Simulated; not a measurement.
# Nd2O6V2Bi2Rh2As2, PBE: a self-consistent calculation at fixed positions

Program: an electronic-structure code (development build), plane waves with its own PAW datasets. The cell is a stack of two films. It was generated, and needn't be a real material.

## Input

Lengths are in Å, energies in eV and positions fractional. Keys for the starting density, mixing and convergence are left out.

```yaml
crystal:
  lattice:
    - [4.069948, -0.002669, -0.002186]
    - [-0.002669, 4.048623, -0.049074]
    - [-0.008775, -0.196957, 16.328134]
  atoms:
    - { symbol: Nd, position: [0.0604, 0.896393, 0.174418] }
    - { symbol: Nd, position: [0.112967, 0.962504, 0.412761] }
    - { symbol: O, position: [0.042085, 0.406157, 0.063939] }
    - { symbol: O, position: [0.035299, 0.486502, 0.301942] }
    - { symbol: O, position: [0.522081, 0.992235, 0.055356] }
    - { symbol: O, position: [0.552443, 0.968816, 0.29154] }
    - { symbol: O, position: [0.529453, 0.474144, 0.189299] }
    - { symbol: O, position: [0.617517, 0.429956, 0.428166] }
    - { symbol: V, position: [0.603045, 0.446002, 0.053093] }
    - { symbol: V, position: [0.610242, 0.453828, 0.298798] }
    - { symbol: Bi, position: [0.223044, 0.989169, 0.914318] }
    - { symbol: Bi, position: [0.737311, 0.51355, 0.89843] }
    - { symbol: Rh, position: [0.772322, 0.97583, 0.595873] }
    - { symbol: Rh, position: [0.212774, 0.495448, 0.75489] }
    - { symbol: As, position: [0.699439, 0.976173, 0.802441] }
    - { symbol: As, position: [0.164253, 0.493895, 0.552233] }
kpoints:
  mp_grid: { grid: [5, 5, 2], shift: [0.5, 0.0, 0.5] }
magnetization:
  spin_polarized: false
scf:
  occupations: { method: fermi_dirac }
  lower_state_search: "off"
hamiltonian:
  pseudopotentials: { kind: paw }
  xc: pbe
basis:
  ecutwfc: 420
```

## Result

- Free energy: -71200.5688 eV per cell, -4450.0356 eV per atom (its zero depends on the PAW datasets)
- Energy extrapolated to zero smearing: -71199.8074 eV per cell
- Valence electrons: 184
- k-points at the start of the run: 25
- Spin: not polarised

Electrons near each atom are the smooth valence density's integral over a sphere (radii in Å: Nd 1.40, O 0.95, V 1.40, Bi 1.40, Rh 1.40, As 1.40). The spheres may overlap, only waves up to 11 Å⁻¹ are summed, and the values aren't ionic charges.

| Atom | Electrons |
|---|---|
| Nd 1 | 11.39 |
| Nd 2 | 11.40 |
| O 3 | 5.66 |
| O 4 | 5.72 |
| O 5 | 5.63 |
| O 6 | 5.65 |
| O 7 | 5.68 |
| O 8 | 5.49 |
| V 9 | 12.87 |
| V 10 | 13.38 |
| Bi 11 | 13.06 |
| Bi 12 | 13.31 |
| Rh 13 | 15.81 |
| Rh 14 | 15.88 |
| As 15 | 14.24 |
| As 16 | 13.78 |

Long-wave Fourier components of the smooth valence density, as its integral over the cell times exp(-iG·r), in electrons:

| h k l | d, Å | Re | Im |
|---|---|---|---|
| 0 0 1 | 16.325 | 9.09 | 1.84 |
| 0 0 2 | 8.162 | -3.41 | 10.4 |
| 0 0 3 | 5.441 | -8.67 | 8.81 |
| 0 0 4 | 4.081 | -3.53 | -31.7 |
| 1 0 0 | 4.070 | -1.22 | 9.00 |
| 0 1 0 | 4.048 | -12.4 | 0.75 |
| 0 1 -1 | 3.951 | 1.27 | -10.4 |
| 1 0 -1 | 3.950 | -15.4 | -2.77 |
| 1 0 1 | 3.948 | -11.6 | 13.5 |
| 0 1 1 | 3.907 | -5.25 | 6.84 |
| 0 1 -2 | 3.662 | 2.17 | -7.27 |
| 1 0 -2 | 3.644 | 6.59 | 3.98 |
| 1 0 2 | 3.641 | 3.75 | -7.75 |
| 0 1 2 | 3.592 | 2.42 | -3.48 |

This state isn't known to be the ground state.
